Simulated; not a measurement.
# FeCd2, r2SCAN with spin-orbit coupling: a self-consistent calculation at fixed positions

Program: an electronic-structure code (development build), plane waves with its own PAW datasets. The cell is a known structure type with other elements put in, then strained and with its atoms displaced. It was generated, and needn't be a real material.

## Input

Lengths are in Å, energies in eV and positions fractional. Keys for the starting density, mixing and convergence are left out.

```yaml
crystal:
  lattice:
    - [1.631215, 2.959082, -0.013609]
    - [-1.674323, 2.98397, -0.062002]
    - [0.080854, -0.072936, 5.637741]
  atoms:
    - { symbol: Fe, position: [0.937479, 0.06568, 0.015833] }
    - { symbol: Cd, position: [0.360075, 0.210594, 0.291854] }
    - { symbol: Cd, position: [0.629416, 0.72961, 0.75804] }
kpoints:
  mp_grid: { grid: [6, 6, 3], shift: [0.5, 0.5, 0.5] }
magnetization:
  noncollinear: true
  spin_orbit: true
scf:
  occupations: { method: fermi_dirac }
hamiltonian:
  pseudopotentials: { kind: paw_fr }
  xc: r2scan
basis:
  ecutwfc: 500
```

## Result

- Free energy: -21000.7452 eV per cell, -7000.2484 eV per atom (its zero depends on the PAW datasets)
- Energy extrapolated to zero smearing: -21000.6597 eV per cell
- Valence electrons: 56
- k-points at the start of the run: 54
- Spin: spinor wavefunctions, with every site's spin moment under 0.01 μB

Electrons near each atom are the smooth valence density's integral over a sphere (radii in Å: Fe 1.40, Cd 1.40). The spheres may overlap, only waves up to 11 Å⁻¹ are summed, and the values aren't ionic charges.

| Atom | Electrons |
|---|---|
| Fe 1 | 16.00 |
| Cd 2 | 18.97 |
| Cd 3 | 18.99 |

Long-wave Fourier components of the smooth valence density, as its integral over the cell times exp(-iG·r), in electrons:

| h k l | d, Å | Re | Im |
|---|---|---|---|
| 0 0 1 | 5.635 | 10.7 | -0.86 |
| 1 1 0 | 2.971 | -9.06 | -4.84 |
| 0 1 0 | 2.905 | 11.9 | -4.26 |
| 1 0 0 | 2.870 | -6.93 | 3.72 |
| 0 0 2 | 2.817 | -13.2 | 5.60 |
| 1 1 -1 | 2.656 | -1.51 | -3.96 |
| 0 1 -1 | 2.623 | 32.6 | 4.85 |
| 1 1 1 | 2.601 | 27.1 | -0.17 |
| 1 0 1 | 2.571 | -6.06 | 5.00 |
| 1 0 -1 | 2.545 | 28.0 | 8.50 |
| 0 1 1 | 2.544 | -14.7 | -5.81 |
| 1 1 -2 | 2.071 | 23.5 | 10.4 |
| 0 1 -2 | 2.062 | 4.02 | -4.28 |
| 1 0 2 | 2.023 | 22.9 | -2.53 |

A later search on this cell and these settings reached a state 354 meV per atom lower, so the state above isn't the ground state.
